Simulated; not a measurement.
# Te2Cu3O6Br2, LDA: a self-consistent calculation at fixed positions

Program: an electronic-structure code (development build), plane waves with its own PAW datasets. The cell is a slab in vacuum. It was generated, and needn't be a real material.

## Input

Lengths are in Å, energies in eV and positions fractional. Keys for the starting density, mixing and convergence are left out.

```yaml
crystal:
  lattice:
    - [5.82746, 0.0, 0.0]
    - [2.198475, 7.961688, 0.0]
    - [0.0, 0.0, 20.42288093]
  atoms:
    - { symbol: Te, position: [0.704124, 0.773085, 0.39930181] }
    - { symbol: Te, position: [0.577494, 0.343673, 0.57022146] }
    - { symbol: Cu, position: [0.246392, 0.705829, 0.50525529] }
    - { symbol: Cu, position: [0.034342, 0.400819, 0.46418883] }
    - { symbol: O, position: [0.02486, 0.739126, 0.58301382] }
    - { symbol: O, position: [0.822224, 0.452951, 0.54249109] }
    - { symbol: O, position: [0.242738, 0.381157, 0.38919329] }
    - { symbol: O, position: [0.442107, 0.663239, 0.42993446] }
    - { symbol: Cu, position: [0.786001, 0.62369, 0.61080671] }
    - { symbol: O, position: [0.315233, 0.447198, 0.51954272] }
    - { symbol: O, position: [0.955381, 0.66707, 0.44955554] }
    - { symbol: Br, position: [0.418866, 0.94328, 0.53783414] }
    - { symbol: Br, position: [0.856658, 0.178338, 0.43303936] }
kpoints:
  mp_grid: { grid: [3, 3, 1], shift: [0.0, 0.5, 0.0] }
magnetization:
  spin_polarized: false
scf:
  occupations: { method: fermi_dirac }
hamiltonian:
  pseudopotentials: { kind: paw }
  xc: lda
basis:
  ecutwfc: 420
```

## Result

- Free energy: -42023.3035 eV per cell, -3232.5618 eV per atom (its zero depends on the PAW datasets)
- Energy extrapolated to zero smearing: -42023.0596 eV per cell
- Valence electrons: 139
- k-points at the start of the run: 5
- Spin: not polarised

Electrons near each atom are the smooth valence density's integral over a sphere (radii in Å: Te 1.40, Cu 1.40, O 0.95, Br 1.40). The spheres may overlap, only waves up to 11 Å⁻¹ are summed, and the values aren't ionic charges.

| Atom | Electrons |
|---|---|
| Te 1 | 14.28 |
| Te 2 | 14.34 |
| Cu 3 | 18.72 |
| Cu 4 | 18.69 |
| O 5 | 5.39 |
| O 6 | 5.62 |
| O 7 | 5.26 |
| O 8 | 5.49 |
| Cu 9 | 18.36 |
| O 10 | 5.65 |
| O 11 | 5.66 |
| Br 12 | 5.94 |
| Br 13 | 5.94 |

Long-wave Fourier components of the smooth valence density, as its integral over the cell times exp(-iG·r), in electrons:

| h k l | d, Å | Re | Im |
|---|---|---|---|
| 0 0 1 | 20.423 | -124 | 1.69 |
| 0 0 2 | 10.211 | 85.7 | -2.40 |
| 0 1 0 | 7.962 | -51.4 | 26.5 |
| 0 1 1 | 7.418 | 44.5 | -28.8 |
| 0 1 -1 | 7.418 | 47.8 | -15.4 |
| 0 0 3 | 6.808 | -39.2 | 1.47 |
| 0 1 2 | 6.279 | -30.5 | 20.9 |
| 0 1 -2 | 6.279 | -34.4 | 1.35 |
| 1 0 0 | 5.617 | 10.6 | 9.00 |
| 1 0 1 | 5.416 | -18.4 | -6.09 |
| 1 0 -1 | 5.416 | -2.21 | -0.41 |
| 1 1 0 | 5.303 | -16.7 | -1.88 |
| 0 1 3 | 5.174 | 15.7 | -6.49 |
| 0 1 -3 | 5.174 | 16.3 | 8.45 |

This state isn't known to be the ground state.
